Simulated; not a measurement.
# Ni2O8S2N, r2SCAN +U: a self-consistent calculation at fixed positions

Program: an electronic-structure code (development build), plane waves with its own PAW datasets. The cell is a crystal's, with a point defect. It was generated, and needn't be a real material.

## Input

Lengths are in Å, energies in eV and positions fractional. Keys for the starting density, mixing and convergence are left out.

```yaml
crystal:
  lattice:
    - [2.678338, 4.050629, -0.003426]
    - [2.679461, -4.051368, -0.000487]
    - [0.004811, 0.002376, -6.535786]
  atoms:
    - { symbol: Ni, position: [0.996983, 0.011114, 0.980462] }
    - { symbol: Ni, position: [0.00517, 0.022954, 0.502979] }
    - { symbol: O, position: [0.277272, 0.80426, 0.976984] }
    - { symbol: O, position: [0.722985, 0.278321, 0.451048] }
    - { symbol: O, position: [0.750254, 0.264301, 0.99261] }
    - { symbol: O, position: [0.25604, 0.781287, 0.525651] }
    - { symbol: S, position: [0.338777, 0.637916, 0.761756] }
    - { symbol: S, position: [0.645736, 0.350233, 0.24473] }
    - { symbol: O, position: [0.679342, 0.730932, 0.744354] }
    - { symbol: O, position: [0.310234, 0.213714, 0.243667] }
    - { symbol: O, position: [0.802674, 0.724793, 0.240589] }
    - { symbol: O, position: [0.243422, 0.293769, 0.74487] }
    - { symbol: "N", position: [0.563399, 0.207638, 0.768681] }
kpoints:
  mp_grid: { grid: [4, 4, 3], shift: [0.0, 0.0, 0.5] }
magnetization:
  spin_polarized: false
scf:
  occupations: { method: fermi_dirac, width: 0.0274 }
  lower_state_search: "off"
hamiltonian:
  pseudopotentials: { kind: paw }
  xc: r2scan
  hubbard:
    projectors: all-electron-ortho-atomic
    sites: [{ species: Ni, l: d, u_eff: 3.75 }]
basis:
  ecutwfc: 500
```

## Result

- Free energy: -18412.2547 eV per cell, -1416.3273 eV per atom (its zero depends on the PAW datasets)
- Energy extrapolated to zero smearing: -18412.2444 eV per cell
- Valence electrons: 101
- k-points at the start of the run: 26
- Spin: not polarised

Electrons near each atom are the smooth valence density's integral over a sphere (radii in Å: Ni 1.38, O 0.95, S 1.32, N 1.02). The spheres may overlap, only waves up to 11 Å⁻¹ are summed, and the values aren't ionic charges.

| Atom | Electrons |
|---|---|
| Ni 1 | 17.48 |
| Ni 2 | 17.30 |
| O 3 | 5.64 |
| O 4 | 5.89 |
| O 5 | 5.62 |
| O 6 | 5.56 |
| S 7 | 7.59 |
| S 8 | 8.15 |
| O 9 | 5.85 |
| O 10 | 5.91 |
| O 11 | 5.70 |
| O 12 | 5.86 |
| N 13 | 4.38 |

Eigenvalues of the Hubbard occupation matrices (for one spin):

- Ni 1 3d: 0.31 0.98 0.99 0.99 1.00
- Ni 2 3d: 0.33 0.97 0.99 0.99 1.00

Long-wave Fourier components of the smooth valence density, as its integral over the cell times exp(-iG·r), in electrons:

| h k l | d, Å | Re | Im |
|---|---|---|---|
| 0 0 1 | 6.536 | 1.28 | 6.99 |
| 0 1 0 | 4.470 | 27.0 | -7.10 |
| 1 0 0 | 4.468 | 18.8 | 0.79 |
| 1 -1 0 | 4.051 | 24.0 | -6.03 |
| 1 0 1 | 3.692 | 6.22 | -1.42 |
| 0 1 1 | 3.691 | -2.84 | 1.79 |
| 0 1 -1 | 3.688 | 4.98 | -0.86 |
| 1 0 -1 | 3.686 | -6.94 | 3.79 |
| 1 -1 1 | 3.444 | -11.5 | 0.56 |
| 1 -1 -1 | 3.442 | 10.1 | -0.08 |
| 0 0 2 | 3.268 | 17.9 | 5.23 |
| 1 1 0 | 2.679 | 29.0 | -3.19 |
| 1 0 2 | 2.640 | 27.4 | 0.25 |
| 0 1 2 | 2.639 | 32.1 | 2.53 |

This state isn't known to be the ground state.
